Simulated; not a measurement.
# TiRb2Cl6, r2SCAN: a self-consistent calculation at fixed positions

Program: an electronic-structure code (development build), plane waves with its own PAW datasets. The cell is a slab in vacuum. It was generated, and needn't be a real material.

## Input

Lengths are in Å, energies in eV and positions fractional. Keys for the starting density, mixing and convergence are left out.

```yaml
crystal:
  lattice:
    - [7.260556, 0.0, 0.0]
    - [-3.498847, 6.341947, 0.0]
    - [0.0, 0.0, 17.172888]
  atoms:
    - { symbol: Ti, position: [0.812085, 0.142105, 0.173007] }
    - { symbol: Rb, position: [0.491182, 0.505618, 0.24731] }
    - { symbol: Rb, position: [0.153595, 0.804324, 0.093983] }
    - { symbol: Cl, position: [0.947565, 0.998199, 0.259415] }
    - { symbol: Cl, position: [0.104506, 0.314896, 0.092278] }
    - { symbol: Cl, position: [0.648674, 0.284547, 0.101635] }
    - { symbol: Cl, position: [0.510954, 0.014189, 0.251748] }
    - { symbol: Cl, position: [0.951549, 0.447876, 0.25514] }
    - { symbol: Cl, position: [0.658285, 0.858631, 0.08828] }
kpoints:
  mp_grid: { grid: [3, 3, 1], shift: [0.5, 0.0, 0.0] }
magnetization:
  spin_polarized: false
scf:
  occupations: { method: fermi_dirac, width: 0.0173 }
hamiltonian:
  pseudopotentials: { kind: paw }
  xc: r2scan
basis:
  ecutwfc: 500
```

## Result

- Free energy: -15579.6533 eV per cell, -1731.0726 eV per atom (its zero depends on the PAW datasets)
- Energy extrapolated to zero smearing: -15579.6533 eV per cell
- Valence electrons: 72
- k-points at the start of the run: 5
- Spin: not polarised

Electrons near each atom are the smooth valence density's integral over a sphere (radii in Å: Ti 1.40, Rb 1.40, Cl 1.28). The spheres may overlap, only waves up to 11 Å⁻¹ are summed, and the values aren't ionic charges.

| Atom | Electrons |
|---|---|
| Ti 1 | 11.11 |
| Rb 2 | 7.43 |
| Rb 3 | 7.43 |
| Cl 4 | 6.25 |
| Cl 5 | 6.25 |
| Cl 6 | 6.28 |
| Cl 7 | 6.25 |
| Cl 8 | 6.24 |
| Cl 9 | 6.25 |

Long-wave Fourier components of the smooth valence density, as its integral over the cell times exp(-iG·r), in electrons:

| h k l | d, Å | Re | Im |
|---|---|---|---|
| 0 0 1 | 17.173 | 29.2 | -56.0 |
| 0 0 2 | 8.586 | -23.2 | -33.3 |
| 1 0 0 | 6.357 | 4.22 | 13.8 |
| 0 1 0 | 6.342 | 8.17 | -10.3 |
| 1 -1 0 | 6.245 | -9.10 | 12.8 |
| 1 0 1 | 5.962 | 15.0 | 1.68 |
| 1 0 -1 | 5.962 | -9.51 | 7.28 |
| 0 1 1 | 5.949 | -4.79 | -9.59 |
| 0 1 -1 | 5.949 | 14.0 | 2.57 |
| 1 -1 1 | 5.869 | 4.70 | 11.9 |
| 1 -1 -1 | 5.869 | -16.4 | -1.18 |
| 0 0 3 | 5.724 | -13.4 | 1.68 |
| 1 0 2 | 5.109 | 7.57 | -11.9 |
| 1 0 -2 | 5.109 | -7.05 | -5.02 |

This state isn't known to be the ground state.
